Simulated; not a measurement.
# O3TiLa, HSE06: a self-consistent calculation at fixed positions

Program: an electronic-structure code (development build), plane waves with its own PAW datasets. The cell is strained, with displaced atoms. It was generated, and needn't be a real material.

## Input

Lengths are in Å, energies in eV and positions fractional. Keys for the starting density, mixing and convergence are left out.

```yaml
crystal:
  lattice:
    - [3.973074, 0.027484, 0.140932]
    - [0.027484, 3.814547, 0.003065]
    - [0.140932, 0.003065, 3.893286]
  atoms:
    - { symbol: O, position: [0.483625, 0.500765, 0.007228] }
    - { symbol: O, position: [0.011956, 0.494309, 0.505786] }
    - { symbol: O, position: [0.501862, 0.992559, 0.471745] }
    - { symbol: Ti, position: [0.518866, 0.469436, 0.510273], spin: 1.0 }
    - { symbol: La, position: [0.999806, 0.972415, 0.014353] }
kpoints:
  mp_grid: { grid: [5, 5, 5], shift: [0, 0, 0] }
magnetization:
  spin_polarized: true
scf:
  occupations: { method: fermi_dirac }
hamiltonian:
  pseudopotentials: { kind: paw }
  xc: hse06
basis:
  ecutwfc: 420
```

## Result

- Free energy: -10463.6118 eV per cell, -2092.7224 eV per atom (its zero depends on the PAW datasets)
- Energy extrapolated to zero smearing: -10463.5968 eV per cell
- Valence electrons: 41
- k-points at the start of the run: 63
- Spin: collinear
- Total spin moment of the cell: about 0.8 μB

Electrons near each atom are the smooth valence density's integral over a sphere (radii in Å: O 0.95, Ti 1.40, La 1.40). The spheres may overlap, only waves up to 11 Å⁻¹ are summed, and the values aren't ionic charges. The spin moments are the program's own, from other spheres that don't overlap.

| Atom | Electrons | Spin moment, μB |
|---|---|---|
| O 1 | 5.80 | 0.00 |
| O 2 | 5.79 | 0.00 |
| O 3 | 5.84 | -0.01 |
| Ti 4 | 12.31 | 0.44 |
| La 5 | 8.10 | 0.04 |

Long-wave Fourier components of the smooth valence density, as its integral over the cell times exp(-iG·r), in electrons:

| h k l | d, Å | Re | Im |
|---|---|---|---|
| 1 0 0 | 3.965 | -7.95 | 0.17 |
| 0 0 1 | 3.886 | -7.97 | -0.94 |
| 0 1 0 | 3.814 | -7.99 | -0.57 |
| 1 0 1 | 2.880 | 6.18 | -0.65 |
| 1 1 0 | 2.768 | 5.86 | 1.55 |
| 1 -1 0 | 2.730 | 5.38 | -1.45 |
| 0 1 1 | 2.723 | 5.75 | 0.38 |
| 0 1 -1 | 2.721 | 5.47 | 3.28 |
| 1 0 -1 | 2.681 | 5.52 | -1.32 |
| 1 1 1 | 2.311 | 7.44 | 0.83 |
| 1 -1 1 | 2.287 | 7.67 | 1.65 |
| 1 1 -1 | 2.203 | 6.88 | -0.25 |
| 1 -1 -1 | 2.184 | 6.95 | 0.61 |
| 2 0 0 | 1.982 | 14.9 | -1.01 |

This state isn't known to be the ground state. A hybrid can settle in a wrong state on a partly filled d or f shell, so these values are doubtful.
